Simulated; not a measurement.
# S2Au4, a composed functional: a self-consistent calculation at fixed positions

Program: an electronic-structure code (development build), plane waves with its own PAW datasets. The cell is strained, with displaced atoms. It was generated, and needn't be a real material.

## Input

Lengths are in Å, energies in eV and positions fractional. Keys for the starting density, mixing and convergence are left out.

```yaml
crystal:
  lattice:
    - [4.739926, 0.106355, 0.02891]
    - [0.106355, 4.934875, -0.068665]
    - [0.02891, -0.068665, 4.945306]
  atoms:
    - { symbol: S, position: [0.004309, 0.965737, 0.997045] }
    - { symbol: S, position: [0.51994, 0.492172, 0.49453] }
    - { symbol: Au, position: [0.233733, 0.260625, 0.254041] }
    - { symbol: Au, position: [0.260381, 0.749582, 0.720332] }
    - { symbol: Au, position: [0.744078, 0.727371, 0.259439] }
    - { symbol: Au, position: [0.74694, 0.222847, 0.756534] }
kpoints:
  mp_grid: { grid: [4, 4, 4], shift: [0.0, 0.5, 0.5] }
magnetization:
  spin_polarized: false
scf:
  occupations: { method: fermi_dirac }
  lower_state_search: "off"
hamiltonian:
  pseudopotentials: { kind: paw }
  xc: { exchange: { slater: 0.35, b88: 0.65 }, correlation: pbe }
basis:
  ecutwfc: 420
```

## Result

- Free energy: -53947.6488 eV per cell, -8991.2748 eV per atom (its zero depends on the PAW datasets)
- Energy extrapolated to zero smearing: -53947.6488 eV per cell
- Valence electrons: 88
- k-points at the start of the run: 32
- Spin: not polarised

Electrons near each atom are the smooth valence density's integral over a sphere (radii in Å: S 1.32, Au 1.40). The spheres may overlap, only waves up to 11 Å⁻¹ are summed, and the values aren't ionic charges.

| Atom | Electrons |
|---|---|
| S 1 | 6.50 |
| S 2 | 6.98 |
| Au 3 | 18.13 |
| Au 4 | 18.48 |
| Au 5 | 18.39 |
| Au 6 | 18.25 |

Long-wave Fourier components of the smooth valence density, as the integral over the cell of the density times exp(-iG·r), in electrons:

| h k l | d, Å | Re | Im |
|---|---|---|---|
| 0 0 1 | 4.944 | -3.58 | -0.33 |
| 0 1 0 | 4.930 | -0.75 | 0.78 |
| 1 0 0 | 4.736 | -0.28 | 0.51 |
| 0 1 -1 | 3.541 | 6.71 | -7.75 |
| 1 1 0 | 3.494 | 6.22 | -0.81 |
| 0 1 1 | 3.442 | 6.24 | 2.49 |
| 1 0 1 | 3.442 | 6.12 | 0.27 |
| 1 0 -1 | 3.398 | 6.42 | 3.73 |
| 1 -1 0 | 3.342 | 5.76 | 2.36 |
| 1 1 -1 | 2.867 | 3.16 | -43.2 |
| 1 1 1 | 2.839 | -4.50 | 44.8 |
| 1 -1 1 | 2.806 | -1.15 | -43.6 |
| 1 -1 -1 | 2.733 | 2.31 | 42.1 |
| 0 0 2 | 2.472 | -34.0 | -0.86 |

This state isn't known to be the ground state.
